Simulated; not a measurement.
# CuS, a composed functional: a self-consistent calculation at fixed positions

Program: an electronic-structure code (development build), plane waves with its own PAW datasets. The system is an isolated atom, molecule or cluster in a periodic box.

## Input

Lengths are in Å, energies in eV and positions fractional. Keys for the starting density, mixing and convergence are left out.

```yaml
crystal:
  lattice:
    - [12.754149, 0.0, 0.0]
    - [0.0, 11.524405, 0.0]
    - [0.0, 0.0, 10.406188]
  atoms:
    - { symbol: Cu, position: [0.547257, 0.760566, 0.90861] }
    - { symbol: S, position: [0.340328, 0.695196, 0.74805] }
kpoints:
  mp_grid: { grid: [1, 1, 1], shift: [0.0, 0.0, 0.0] }
magnetization:
  spin_polarized: false
scf:
  occupations: { method: fermi_dirac }
  lower_state_search: "off"
hamiltonian:
  pseudopotentials: { kind: paw }
  xc: { exchange: r2scan, correlation: pbe }
basis:
  ecutwfc: 500
```

## Result

- Free energy: -7529.6437 eV per cell, -3764.8218 eV per atom (its zero depends on the PAW datasets)
- Energy extrapolated to zero smearing: -7529.5303 eV per cell
- Valence electrons: 25
- k-points at the start of the run: 1
- Spin: not polarised

Electrons near each atom are the smooth valence density's integral over a sphere (radii in Å: Cu 1.40, S 1.32). The spheres may overlap, only waves up to 11 Å⁻¹ are summed, and the values aren't ionic charges.

| Atom | Electrons |
|---|---|
| Cu 1 | 17.78 |
| S 2 | 4.83 |

Long-wave Fourier components of the smooth valence density, as its integral over the cell times exp(-iG·r), in electrons:

| h k l | d, Å | Re | Im |
|---|---|---|---|
| 1 0 0 | 12.754 | -20.8 | 0.21 |
| 0 1 0 | 11.524 | -0.81 | 23.8 |
| 0 0 1 | 10.406 | 15.2 | 15.8 |
| 1 1 0 | 8.551 | -0.80 | -18.1 |
| 1 -1 0 | 8.551 | 0.62 | 22.0 |
| 1 0 1 | 8.063 | -12.5 | -8.01 |
| 1 0 -1 | 8.063 | -16.2 | 16.8 |
| 0 1 1 | 7.723 | -13.9 | 13.7 |
| 0 1 -1 | 7.723 | 15.9 | 16.1 |
| 1 1 1 | 6.606 | 4.97 | -12.1 |
| 1 1 -1 | 6.606 | -15.4 | -15.5 |
| 1 -1 1 | 6.606 | -10.1 | 13.3 |
| 1 -1 -1 | 6.606 | 16.8 | 15.3 |
| 2 0 0 | 6.377 | 12.5 | -5.01 |

This state isn't known to be the ground state.
